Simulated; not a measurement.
# CsBr6Sn2, a composed functional: a self-consistent calculation at fixed positions

Program: an electronic-structure code (development build), plane waves with its own PAW datasets. The cell is a crystal's, with a point defect. It was generated, and needn't be a real material.

## Input

Lengths are in Å, energies in eV and positions fractional. Keys for the starting density, mixing and convergence are left out.

```yaml
crystal:
  lattice:
    - [5.862682, 0.007966, -5.888214]
    - [0.004725, 5.864514, -0.00324]
    - [5.906214, 0.001485, 5.931746]
  atoms:
    - { symbol: Cs, position: [0.508423, 0.025264, 0.494635] }
    - { symbol: Br, position: [0.256006, 0.519164, 0.737393] }
    - { symbol: Br, position: [0.748886, 0.485388, 0.239223] }
    - { symbol: Br, position: [0.994931, 0.975822, 0.490307] }
    - { symbol: Br, position: [0.477352, 0.985432, 0.991608] }
    - { symbol: Br, position: [0.24171, 0.472799, 0.262234] }
    - { symbol: Br, position: [0.746431, 0.487851, 0.748664] }
    - { symbol: Sn, position: [0.996201, 0.506316, 0.489547] }
    - { symbol: Sn, position: [0.50564, 0.502488, 0.013761] }
kpoints:
  mp_grid: { grid: [2, 3, 2], shift: [0.5, 0.0, 0.5] }
magnetization:
  spin_polarized: false
scf:
  occupations: { method: fermi_dirac }
  lower_state_search: "off"
hamiltonian:
  pseudopotentials: { kind: paw }
  xc: { exchange: rpbe, correlation: pbe }
basis:
  ecutwfc: 420
```

## Result

- Free energy: -34491.6333 eV per cell, -3832.4037 eV per atom (its zero depends on the PAW datasets)
- Energy extrapolated to zero smearing: -34491.5865 eV per cell
- Valence electrons: 79
- k-points at the start of the run: 6
- Spin: not polarised

Electrons near each atom are the smooth valence density's integral over a sphere (radii in Å: Cs 1.40, Br 1.40, Sn 1.40). The spheres may overlap, only waves up to 11 Å⁻¹ are summed, and the values aren't ionic charges.

| Atom | Electrons |
|---|---|
| Cs 1 | 6.68 |
| Br 2 | 6.01 |
| Br 3 | 6.06 |
| Br 4 | 6.05 |
| Br 5 | 6.04 |
| Br 6 | 6.04 |
| Br 7 | 6.02 |
| Sn 8 | 11.91 |
| Sn 9 | 11.89 |

Long-wave Fourier components of the smooth valence density, as its integral over the cell times exp(-iG·r), in electrons:

| h k l | d, Å | Re | Im |
|---|---|---|---|
| 0 0 1 | 8.371 | -8.02 | -2.12 |
| 1 0 0 | 8.309 | -7.39 | 0.42 |
| 1 0 -1 | 5.910 | -27.9 | 0.80 |
| 1 0 1 | 5.884 | -27.6 | -0.74 |
| 0 1 0 | 5.864 | -27.8 | -0.22 |
| 0 1 1 | 4.804 | -6.35 | 1.61 |
| 0 1 -1 | 4.802 | -3.36 | -0.98 |
| 1 1 0 | 4.796 | -4.64 | 0.45 |
| 1 -1 0 | 4.787 | -5.97 | -2.34 |
| 0 0 2 | 4.185 | 15.8 | 0.22 |
| 1 1 -1 | 4.165 | 15.8 | -5.66 |
| 1 -1 -1 | 4.160 | 15.8 | 1.63 |
| 1 1 1 | 4.157 | 16.0 | -3.37 |
| 2 0 0 | 4.154 | 15.6 | 0.37 |

This state isn't known to be the ground state.
